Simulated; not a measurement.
# Tl2S4Cr2, PBE: a self-consistent calculation at fixed positions

Program: an electronic-structure code (development build), plane waves with its own PAW datasets. The cell is strained, with displaced atoms. It was generated, and needn't be a real material.

## Input

Lengths are in Å, energies in eV and positions fractional. Keys for the starting density, mixing and convergence are left out.

```yaml
crystal:
  lattice:
    - [5.320737, 3.068915, 0.021086]
    - [-1.781504, 3.082642, 0.005483]
    - [-1.76143, 1.052209, 7.319725]
  atoms:
    - { symbol: Tl, position: [0.092106, 0.804231, 0.500058] }
    - { symbol: Tl, position: [0.570503, 0.254037, 0.495247] }
    - { symbol: S, position: [0.188359, 0.419485, 0.16115] }
    - { symbol: S, position: [0.72535, 0.913493, 0.16349] }
    - { symbol: Cr, position: [0.010197, 0.997967, 0.032273] }
    - { symbol: Cr, position: [0.517665, 0.492393, 0.00519] }
    - { symbol: S, position: [0.323032, 0.052663, 0.816951] }
    - { symbol: S, position: [0.829693, 0.596796, 0.817484] }
kpoints:
  mp_grid: { grid: [3, 5, 3], shift: [0.5, 0.5, 0.5] }
magnetization:
  spin_polarized: false
scf:
  occupations: { method: fermi_dirac }
  lower_state_search: "off"
hamiltonian:
  pseudopotentials: { kind: paw }
  xc: pbe
basis:
  ecutwfc: 420
```

## Result

- Free energy: -33253.9274 eV per cell, -4156.7409 eV per atom (its zero depends on the PAW datasets)
- Energy extrapolated to zero smearing: -33253.7334 eV per cell
- Valence electrons: 78
- k-points at the start of the run: 23
- Spin: not polarised

Electrons near each atom are the smooth valence density's integral over a sphere (radii in Å: Tl 1.40, S 1.32, Cr 1.40). The spheres may overlap, only waves up to 11 Å⁻¹ are summed, and the values aren't ionic charges.

| Atom | Electrons |
|---|---|
| Tl 1 | 11.21 |
| Tl 2 | 11.19 |
| S 3 | 5.51 |
| S 4 | 5.53 |
| Cr 5 | 13.80 |
| Cr 6 | 13.34 |
| S 7 | 5.29 |
| S 8 | 5.26 |

Long-wave Fourier components of the smooth valence density, as its integral over the cell times exp(-iG·r), in electrons:

| h k l | d, Å | Re | Im |
|---|---|---|---|
| 0 0 1 | 7.320 | 12.5 | -2.68 |
| 1 0 0 | 6.089 | 0.63 | -0.49 |
| 1 0 -1 | 5.018 | 0.73 | 4.27 |
| 1 0 1 | 4.404 | 1.35 | -0.59 |
| 0 0 2 | 3.660 | 28.7 | -5.30 |
| 0 1 1 | 3.462 | -3.38 | -0.87 |
| 0 1 0 | 3.457 | 2.81 | 0.12 |
| 1 0 -2 | 3.337 | -1.36 | 3.77 |
| 1 -1 -1 | 3.051 | 14.8 | 15.0 |
| 1 1 0 | 3.047 | 19.5 | 10.1 |
| 2 0 0 | 3.044 | 18.2 | -13.5 |
| 1 1 1 | 2.970 | 12.1 | -13.6 |
| 1 0 2 | 2.969 | -1.62 | -4.35 |
| 1 -1 0 | 2.967 | 15.3 | -15.2 |

This state isn't known to be the ground state.
